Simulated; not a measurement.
# Zn4Zr6Ge2S2, r2SCAN: a self-consistent calculation at fixed positions

Program: an electronic-structure code (development build), plane waves with its own PAW datasets. The cell is a stack of two films. It was generated, and needn't be a real material.

## Input

Lengths are in Å, energies in eV and positions fractional. Keys for the starting density, mixing and convergence are left out.

```yaml
crystal:
  lattice:
    - [3.581088, -0.005942, 0.002883]
    - [-0.005942, 3.567622, -0.002592]
    - [0.017868, -0.016061, 22.037282]
  atoms:
    - { symbol: Zn, position: [0.651139, 0.219402, 0.028717] }
    - { symbol: Zn, position: [0.634728, 0.236692, 0.181164] }
    - { symbol: Zn, position: [0.690587, 0.192922, 0.32046] }
    - { symbol: Zn, position: [0.689261, 0.230816, 0.464667] }
    - { symbol: Zr, position: [0.13516, 0.712931, 0.103594] }
    - { symbol: Zr, position: [0.131574, 0.718434, 0.251796] }
    - { symbol: Zr, position: [0.145148, 0.766495, 0.394582] }
    - { symbol: Zr, position: [0.140759, 0.720657, 0.534679] }
    - { symbol: Ge, position: [0.747384, 0.559568, 0.936445] }
    - { symbol: Ge, position: [0.244934, 0.065225, 0.937509] }
    - { symbol: Zr, position: [0.725398, 0.084028, 0.640923] }
    - { symbol: Zr, position: [0.224582, 0.54679, 0.824249] }
    - { symbol: S, position: [0.740685, 0.07818, 0.784905] }
    - { symbol: S, position: [0.2229, 0.523515, 0.68127] }
kpoints:
  mp_grid: { grid: [5, 5, 1], shift: [0.0, 0.5, 0.0] }
magnetization:
  spin_polarized: false
scf:
  occupations: { method: fermi_dirac, width: 0.0101 }
  lower_state_search: "off"
hamiltonian:
  pseudopotentials: { kind: paw }
  xc: r2scan
basis:
  ecutwfc: 500
```

## Result

- Free energy: -48896.3516 eV per cell, -3492.5965 eV per atom (its zero depends on the PAW datasets)
- Energy extrapolated to zero smearing: -48896.3496 eV per cell
- Valence electrons: 160
- k-points at the start of the run: 13
- Spin: not polarised

Electrons near each atom are the smooth valence density's integral over a sphere (radii in Å: Zn 1.40, Zr 1.40, Ge 1.40, S 1.32). The spheres may overlap, only waves up to 11 Å⁻¹ are summed, and the values aren't ionic charges.

| Atom | Electrons |
|---|---|
| Zn 1 | 11.36 |
| Zn 2 | 11.28 |
| Zn 3 | 11.38 |
| Zn 4 | 11.37 |
| Zr 5 | 9.81 |
| Zr 6 | 9.89 |
| Zr 7 | 9.91 |
| Zr 8 | 9.84 |
| Ge 9 | 13.22 |
| Ge 10 | 13.20 |
| Zr 11 | 9.93 |
| Zr 12 | 9.92 |
| S 13 | 5.46 |
| S 14 | 5.47 |

Long-wave Fourier components of the smooth valence density, as its integral over the cell times exp(-iG·r), in electrons:

| h k l | d, Å | Re | Im |
|---|---|---|---|
| 0 0 1 | 22.037 | 10.6 | -8.48 |
| 0 0 2 | 11.019 | 12.5 | 12.0 |
| 0 0 3 | 7.346 | 3.73 | 12.3 |
| 0 0 4 | 5.509 | 0.47 | 13.5 |
| 0 0 5 | 4.407 | -2.96 | 3.32 |
| 0 0 6 | 3.673 | 4.92 | 18.3 |
| 1 0 0 | 3.581 | 0.55 | 10.3 |
| 0 1 0 | 3.568 | 2.29 | -11.5 |
| 1 0 1 | 3.536 | 0.99 | -0.03 |
| 1 0 -1 | 3.534 | -13.2 | -3.22 |
| 0 1 -1 | 3.523 | -2.12 | -0.62 |
| 0 1 1 | 3.521 | -9.76 | -8.75 |
| 1 0 2 | 3.407 | 2.81 | 6.04 |
| 1 0 -2 | 3.404 | -4.86 | 2.06 |

This state isn't known to be the ground state.
